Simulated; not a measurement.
# Mo2S4, r2SCAN: a self-consistent calculation at fixed positions

Program: an electronic-structure code (development build), plane waves with its own PAW datasets. The cell is a known structure type with other elements put in, at an estimated volume. It was generated, and needn't be a real material.

## Input

Lengths are in Å, energies in eV and positions fractional. Keys for the starting density, mixing and convergence are left out.

```yaml
crystal:
  lattice:
    - [1.604959, 2.779869, 0.0]
    - [-1.604959, 2.779869, 0.0]
    - [0.0, 0.0, 12.617601]
  atoms:
    - { symbol: Mo, position: [0.33333, 0.33334, 0.25] }
    - { symbol: Mo, position: [0.66667, 0.66666, 0.75] }
    - { symbol: S, position: [0.33333, 0.33334, 0.62] }
    - { symbol: S, position: [0.66667, 0.66666, 0.12] }
    - { symbol: S, position: [0.33333, 0.33334, 0.88] }
    - { symbol: S, position: [0.66667, 0.66666, 0.38] }
kpoints:
  mp_grid: { grid: [6, 6, 2], shift: [0.0, 0.0, 0.0] }
magnetization:
  spin_polarized: false
scf:
  occupations: { method: fermi_dirac, width: 0.0155 }
  lower_state_search: "off"
hamiltonian:
  pseudopotentials: { kind: paw }
  xc: r2scan
basis:
  ecutwfc: 500
```

## Result

- Free energy: -13563.9569 eV per cell, -2260.6595 eV per atom (its zero depends on the PAW datasets)
- Energy extrapolated to zero smearing: -13563.9569 eV per cell
- Valence electrons: 52
- k-points at the start of the run: 14
- Spin: not polarised

Electrons near each atom are the smooth valence density's integral over a sphere (radii in Å: Mo 1.40, S 1.32). The spheres may overlap, only waves up to 11 Å⁻¹ are summed, and the values aren't ionic charges.

| Atom | Electrons |
|---|---|
| Mo 1 | 12.68 |
| Mo 2 | 12.68 |
| S 3 | 5.38 |
| S 4 | 5.38 |
| S 5 | 5.38 |
| S 6 | 5.38 |

Long-wave Fourier components of the smooth valence density, as its integral over the cell times exp(-iG·r), in electrons:

| h k l | d, Å | Re | Im |
|---|---|---|---|
| 0 0 2 | 6.309 | -22.6 | 0.00 |
| 0 0 4 | 3.154 | 4.97 | 0.00 |
| 0 1 0 | 2.780 | -11.6 | 0.00 |
| 1 0 0 | 2.780 | -11.6 | 0.00 |
| 1 1 0 | 2.780 | -11.6 | 0.00 |
| 0 1 1 | 2.715 | -6.73 | 0.00 |
| 0 1 -1 | 2.715 | 6.73 | 0.00 |
| 1 0 1 | 2.715 | -6.73 | 0.00 |
| 1 0 -1 | 2.715 | 6.73 | 0.00 |
| 1 1 1 | 2.715 | 6.73 | 0.00 |
| 1 1 -1 | 2.715 | -6.73 | 0.00 |
| 0 1 2 | 2.544 | 6.04 | 0.00 |
| 0 1 -2 | 2.544 | 6.04 | 0.00 |
| 1 0 2 | 2.544 | 6.04 | 0.00 |

This state isn't known to be the ground state.
